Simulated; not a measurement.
# PbF2, PBE with spin-orbit coupling: a self-consistent calculation at fixed positions

Program: an electronic-structure code (development build), plane waves with its own PAW datasets. The cell matches entry 9014557 of the Crystallography Open Database, at 0.974 times its volume per atom.

## Input

Lengths are in Å, energies in eV and positions fractional. Keys for the starting density, mixing and convergence are left out.

```yaml
crystal:
  lattice:
    - [0.0, 2.94363005, 2.94363005]
    - [2.94363005, 0.0, 2.94363005]
    - [2.94363005, 2.94363005, 0.0]
  atoms:
    - { symbol: Pb, position: [0.0, 0.0, 0.0] }
    - { symbol: F, position: [0.25, 0.25, 0.25] }
    - { symbol: F, position: [0.75, 0.75, 0.75] }
kpoints:
  mp_grid: { grid: [5, 5, 5], shift: [0.0, 0.0, 0.0] }
magnetization:
  noncollinear: true
  spin_orbit: true
scf:
  occupations: { method: fermi_dirac }
hamiltonian:
  pseudopotentials: { kind: paw_fr }
  xc: pbe
basis:
  ecutwfc: 420
```

## Result

- Free energy: -13563.0025 eV per cell, -4521.0008 eV per atom (its zero depends on the PAW datasets)
- Energy extrapolated to zero smearing: -13563.0025 eV per cell
- Valence electrons: 28
- k-points at the start of the run: 10
- Spin: spinor wavefunctions, with every site's spin moment under 0.01 μB

Electrons near each atom are the smooth valence density's integral over a sphere (radii in Å: Pb 1.40, F 0.96). The spheres may overlap, only waves up to 11 Å⁻¹ are summed, and the values aren't ionic charges.

| Atom | Electrons |
|---|---|
| Pb 1 | 11.77 |
| F 2 | 6.68 |
| F 3 | 6.68 |

Long-wave Fourier components of the smooth valence density, as its integral over the cell times exp(-iG·r), in electrons:

| h k l | d, Å | Re | Im |
|---|---|---|---|
| 0 0 1 | 3.399 | 8.38 | 0.00 |
| 0 1 0 | 3.399 | 8.38 | 0.00 |
| 1 0 0 | 3.399 | 8.38 | 0.00 |
| 1 1 1 | 3.399 | 8.38 | 0.00 |
| 0 1 1 | 2.944 | -3.62 | 0.00 |
| 1 0 1 | 2.944 | -3.62 | 0.00 |
| 1 1 0 | 2.944 | -3.62 | 0.00 |
| 0 1 -1 | 2.082 | 13.0 | 0.00 |
| 1 0 -1 | 2.082 | 13.0 | 0.00 |
| 1 1 2 | 2.082 | 13.0 | 0.00 |
| 1 2 1 | 2.082 | 13.0 | 0.00 |
| 1 -1 0 | 2.082 | 13.0 | 0.00 |
| 2 1 1 | 2.082 | 13.0 | 0.00 |
| 0 1 2 | 1.775 | 3.41 | 0.00 |

This state isn't known to be the ground state.
